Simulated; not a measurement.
# CoFe, PBE: a self-consistent calculation at fixed positions

Program: an electronic-structure code (development build), plane waves with its own PAW datasets. The cell is a known structure type with other elements put in, at an estimated volume, with no exact symmetry. It was generated, and needn't be a real material.

## Input

Lengths are in Å, energies in eV and positions fractional. Keys for the starting density, mixing and convergence are left out.

```yaml
crystal:
  lattice:
    - [3.6646775, 1.84833426, 1.72896966]
    - [1.900446, 3.75728253, 1.70416225]
    - [1.98002742, 1.87990115, 3.49089814]
  atoms:
    - { symbol: Co, position: [0.99398513, 0.984569159, 0.04680641], spin: 1.98, spin_axis: [-0.12298, -0.19949, 0.97215] }
    - { symbol: Fe, position: [0.487860063, 0.513044712, 0.501568413], spin: 2.63, spin_axis: [0.21085, 0.95197, 0.22202] }
kpoints:
  mp_grid: { grid: [8, 8, 8], shift: [0.0, 0.5, 0.5] }
magnetization:
  noncollinear: true
  spin_orbit: false
scf:
  occupations: { method: fermi_dirac }
hamiltonian:
  pseudopotentials: { kind: paw }
  xc: pbe
basis:
  ecutwfc: 420
```

## Result

The moments were held by a constraint that the input above leaves out: spin_locking {"lock_directions": true}.

- Free energy: -9606.2755 eV per cell, -4803.1378 eV per atom (its zero depends on the PAW datasets)
- Energy extrapolated to zero smearing: -9606.2210 eV per cell
- Valence electrons: 33
- k-points at the start of the run: 256
- Spin: spinor wavefunctions
- Total spin moment of the cell: about (0.3, 1.9, 1.9) μB

Electrons near each atom are the smooth valence density's integral over a sphere (radii in Å: Co 1.39, Fe 1.40). The spheres may overlap, only waves up to 11 Å⁻¹ are summed, and the values aren't ionic charges. The spin moments are the program's own, under a smooth weight round each atom that overlaps its neighbours', so an atom can show some of a neighbour's spin and they needn't add up to the total.

| Atom | Electrons | Spin moment (x, y, z), μB |
|---|---|---|
| Co 1 | 16.84 | -0.17, -0.27, 1.41 |
| Fe 2 | 15.89 | 0.48, 2.15, 0.50 |

Long-wave Fourier components of the smooth valence density, as its integral over the cell times exp(-iG·r), in electrons:

| h k l | d, Å | Re | Im |
|---|---|---|---|
| 1 1 1 | 4.226 | 0.92 | -2.09 |
| 0 1 0 | 2.267 | 1.16 | 1.78 |
| 1 0 1 | 2.133 | 18.6 | -1.96 |
| 1 0 0 | 2.122 | 1.20 | -0.30 |
| 2 2 2 | 2.113 | 18.3 | -3.39 |
| 0 0 1 | 2.111 | 0.76 | -2.82 |
| 1 1 0 | 2.050 | 18.2 | 1.26 |
| 0 1 1 | 2.045 | 18.0 | -2.68 |
| 1 2 1 | 1.886 | 16.8 | -1.33 |
| 2 1 1 | 1.776 | 15.8 | -0.59 |
| 1 1 2 | 1.760 | 14.9 | -3.89 |
| 2 1 2 | 1.673 | 0.45 | -3.59 |
| 2 2 1 | 1.659 | 1.14 | -0.07 |
| 1 2 2 | 1.648 | 0.68 | -2.04 |
